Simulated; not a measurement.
# LaSc5Sb2Fe, r2SCANh: a self-consistent calculation at fixed positions

Program: an electronic-structure code (development build), plane waves with its own PAW datasets. The cell is a crystal's, with a point defect. It was generated, and needn't be a real material.

## Input

Lengths are in Å, energies in eV and positions fractional. Keys for the starting density, mixing and convergence are left out.

```yaml
crystal:
  lattice:
    - [3.950743, 6.903406, 0.098148]
    - [-3.969677, 6.914337, 0.16642]
    - [-0.035427, 0.079263, 3.913043]
  atoms:
    - { symbol: La, position: [0.248077, 0.715488, 0.993122] }
    - { symbol: Sc, position: [0.781615, 0.003584, 0.027102] }
    - { symbol: Sc, position: [0.992021, 0.259828, 0.004398] }
    - { symbol: Sb, position: [0.339763, 0.342542, 0.96685] }
    - { symbol: Sb, position: [0.632825, 0.685029, 0.994418] }
    - { symbol: Sc, position: [0.593681, 0.417249, 0.501559] }
    - { symbol: Sc, position: [0.368069, 0.022062, 0.502554] }
    - { symbol: Sc, position: [0.973562, 0.625163, 0.514493] }
    - { symbol: Fe, position: [0.015177, 0.975261, 0.463645] }
kpoints:
  mp_grid: { grid: [2, 2, 3], shift: [0, 0, 0] }
magnetization:
  spin_polarized: false
scf:
  occupations: { method: fermi_dirac }
hamiltonian:
  pseudopotentials: { kind: paw }
  xc: r2scanh
basis:
  ecutwfc: 500
```

## Result

The hybrid ran on the mesh above. Its free energy and density were then corrected to a 3×3×5 mesh, by adding the change that an r2SCAN run showed between the two meshes.

- Free energy: -34450.5846 eV per cell, -3827.8427 eV per atom (its zero depends on the PAW datasets)
- Valence electrons: 112
- k-points at the start of the run: 8
- Spin: not polarised

Electrons near each atom are the smooth valence density's integral over a sphere (radii in Å: La 1.40, Sc 1.40, Sb 1.40, Fe 1.40). The spheres may overlap, only waves up to 11 Å⁻¹ are summed, and the values aren't ionic charges.

| Atom | Electrons |
|---|---|
| La 1 | 8.57 |
| Sc 2 | 9.49 |
| Sc 3 | 9.36 |
| Sb 4 | 13.38 |
| Sb 5 | 13.31 |
| Sc 6 | 9.42 |
| Sc 7 | 9.32 |
| Sc 8 | 9.37 |
| Fe 9 | 15.74 |

Long-wave Fourier components of the smooth valence density, as its integral over the cell times exp(-iG·r), in electrons:

| h k l | d, Å | Re | Im |
|---|---|---|---|
| 1 1 0 | 6.905 | 9.01 | 1.49 |
| 0 1 0 | 6.877 | 3.74 | 2.94 |
| 1 0 0 | 6.863 | 5.50 | -1.87 |
| 1 2 0 | 3.984 | 13.9 | -0.56 |
| 2 1 0 | 3.976 | 16.4 | 6.75 |
| 1 -1 0 | 3.960 | 23.3 | -2.58 |
| 0 0 1 | 3.910 | 6.63 | -0.76 |
| 1 1 1 | 3.462 | -10.6 | -3.57 |
| 2 2 0 | 3.452 | 0.76 | 6.20 |
| 0 1 1 | 3.451 | -10.8 | -9.26 |
| 0 2 0 | 3.438 | 6.74 | 1.30 |
| 2 0 0 | 3.432 | 11.1 | 2.86 |
| 1 0 1 | 3.404 | -9.38 | -1.63 |
| 1 0 -1 | 3.391 | -14.3 | 6.57 |

This state isn't known to be the ground state.
